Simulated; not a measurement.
# N3SbB4, PBE: a self-consistent calculation at fixed positions

Program: an electronic-structure code (development build), plane waves with its own PAW datasets. The cell is a known structure type with other elements put in, at an estimated volume. It was generated, and needn't be a real material.

## Input

Lengths are in Å, energies in eV and positions fractional. Keys for the starting density, mixing and convergence are left out.

```yaml
crystal:
  lattice:
    - [2.971822, 0.0, 0.0]
    - [0.0, 7.988018, 0.0]
    - [0.0, 0.0, 2.951877]
  atoms:
    - { symbol: "N", position: [0.0, 0.312, 0.0] }
    - { symbol: "N", position: [0.0, 0.688, 0.0] }
    - { symbol: Sb, position: [0.5, 0.5, 0.5] }
    - { symbol: B, position: [0.5, 0.212, 0.5] }
    - { symbol: B, position: [0.5, 0.788, 0.5] }
    - { symbol: B, position: [0.0, 0.106, 0.5] }
    - { symbol: B, position: [0.0, 0.894, 0.5] }
    - { symbol: "N", position: [0.5, 0.0, 0.0] }
kpoints:
  mp_grid: { grid: [6, 3, 6], shift: [0.5, 0.5, 0.5] }
magnetization:
  spin_polarized: false
scf:
  occupations: { method: fermi_dirac, width: 0.1497 }
  lower_state_search: "off"
hamiltonian:
  pseudopotentials: { kind: paw }
  xc: pbe
basis:
  ecutwfc: 420
```

## Result

- Free energy: -8244.5523 eV per cell, -1030.5690 eV per atom (its zero depends on the PAW datasets)
- Energy extrapolated to zero smearing: -8244.4614 eV per cell
- Valence electrons: 42
- k-points at the start of the run: 18
- Spin: not polarised

Electrons near each atom are the smooth valence density's integral over a sphere (radii in Å: N 1.02, Sb 1.40, B 1.15). The spheres may overlap, only waves up to 11 Å⁻¹ are summed, and the values aren't ionic charges.

| Atom | Electrons |
|---|---|
| N 1 | 4.54 |
| N 2 | 4.54 |
| Sb 3 | 13.26 |
| B 4 | 2.91 |
| B 5 | 2.91 |
| B 6 | 3.12 |
| B 7 | 3.12 |
| N 8 | 4.44 |

Long-wave Fourier components of the smooth valence density, as its integral over the cell times exp(-iG·r), in electrons:

| h k l | d, Å | Re | Im |
|---|---|---|---|
| 0 1 0 | 7.988 | -7.06 | 0.00 |
| 0 2 0 | 3.994 | 6.60 | 0.00 |
| 1 0 0 | 2.972 | -5.37 | 0.00 |
| 0 0 1 | 2.952 | -4.28 | 0.00 |
| 1 1 0 | 2.785 | 4.13 | 0.00 |
| 1 -1 0 | 2.785 | 4.13 | 0.00 |
| 0 1 1 | 2.769 | 6.41 | 0.00 |
| 0 1 -1 | 2.769 | 6.41 | 0.00 |
| 0 3 0 | 2.663 | -1.86 | 0.00 |
| 1 2 0 | 2.384 | -11.6 | 0.00 |
| 1 -2 0 | 2.384 | -11.6 | 0.00 |
| 0 2 1 | 2.374 | -7.15 | 0.00 |
| 0 2 -1 | 2.374 | -7.15 | 0.00 |
| 1 0 1 | 2.094 | 8.30 | 0.00 |

This state isn't known to be the ground state.
